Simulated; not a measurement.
# ErNi2Si2Se2Sb2Hf2, r2SCAN: a self-consistent calculation at fixed positions

Program: an electronic-structure code (development build), plane waves with its own PAW datasets. The cell is a stack of two films. It was generated, and needn't be a real material.

## Input

Lengths are in Å, energies in eV and positions fractional. Keys for the starting density, mixing and convergence are left out.

```yaml
crystal:
  lattice:
    - [3.851144, -0.001537, 0.017818]
    - [0.001537, -3.864219, 0.015734]
    - [0.063462, -0.056038, 13.604643]
  atoms:
    - { symbol: Er, position: [0.979531, 0.302489, 0.127802] }
    - { symbol: Ni, position: [0.393742, 0.273238, 0.305325] }
    - { symbol: Ni, position: [0.884934, 0.770735, 0.295642] }
    - { symbol: Si, position: [0.44774, 0.768607, 0.204724] }
    - { symbol: Si, position: [0.416569, 0.73854, 0.031615] }
    - { symbol: Se, position: [0.081289, 0.592763, 0.439537] }
    - { symbol: Se, position: [0.619108, 0.142591, 0.88532] }
    - { symbol: Sb, position: [0.658889, 0.629197, 0.663706] }
    - { symbol: Sb, position: [0.050428, 0.124868, 0.677371] }
    - { symbol: Hf, position: [0.137959, 0.657382, 0.803444] }
    - { symbol: Hf, position: [0.585878, 0.078975, 0.486605] }
kpoints:
  mp_grid: { grid: [5, 5, 2], shift: [0.0, 0.5, 0.0] }
magnetization:
  spin_polarized: false
scf:
  occupations: { method: cold, width: 0.0419 }
  lower_state_search: "off"
hamiltonian:
  pseudopotentials: { kind: paw }
  xc: r2scan
basis:
  ecutwfc: 500
```

## Result

- Free energy: -80485.9193 eV per cell, -7316.9018 eV per atom (its zero depends on the PAW datasets)
- Energy extrapolated to zero smearing: -80485.9158 eV per cell
- Valence electrons: 180
- k-points at the start of the run: 26
- Spin: not polarised

Electrons near each atom are the smooth valence density's integral over a sphere (radii in Å: Er 1.40, Ni 1.38, Si 1.40, Se 1.40, Sb 1.40, Hf 1.40). The spheres may overlap, only waves up to 11 Å⁻¹ are summed, and the values aren't ionic charges.

| Atom | Electrons |
|---|---|
| Er 1 | 20.09 |
| Ni 2 | 17.77 |
| Ni 3 | 18.07 |
| Si 4 | 3.93 |
| Si 5 | 3.30 |
| Se 6 | 15.40 |
| Se 7 | 15.08 |
| Sb 8 | 13.78 |
| Sb 9 | 13.86 |
| Hf 10 | 24.27 |
| Hf 11 | 23.85 |

Long-wave Fourier components of the smooth valence density, as its integral over the cell times exp(-iG·r), in electrons:

| h k l | d, Å | Re | Im |
|---|---|---|---|
| 0 0 1 | 13.604 | -25.0 | -1.66 |
| 0 0 2 | 6.802 | -24.8 | 18.3 |
| 0 0 3 | 4.535 | -16.1 | -12.9 |
| 0 1 0 | 3.864 | -1.44 | -7.42 |
| 1 0 0 | 3.851 | 14.5 | 4.22 |
| 0 1 1 | 3.725 | -24.8 | -5.61 |
| 1 0 1 | 3.715 | 17.3 | -7.32 |
| 0 1 -1 | 3.709 | 7.55 | -8.67 |
| 1 0 -1 | 3.696 | 8.61 | -3.49 |
| 0 0 4 | 3.401 | -2.16 | -5.82 |
| 0 1 2 | 3.372 | 2.22 | -14.9 |
| 1 0 2 | 3.365 | -13.0 | -0.93 |
| 0 1 -2 | 3.348 | 31.5 | -19.1 |
| 1 0 -2 | 3.338 | -32.8 | 28.8 |

This state isn't known to be the ground state.
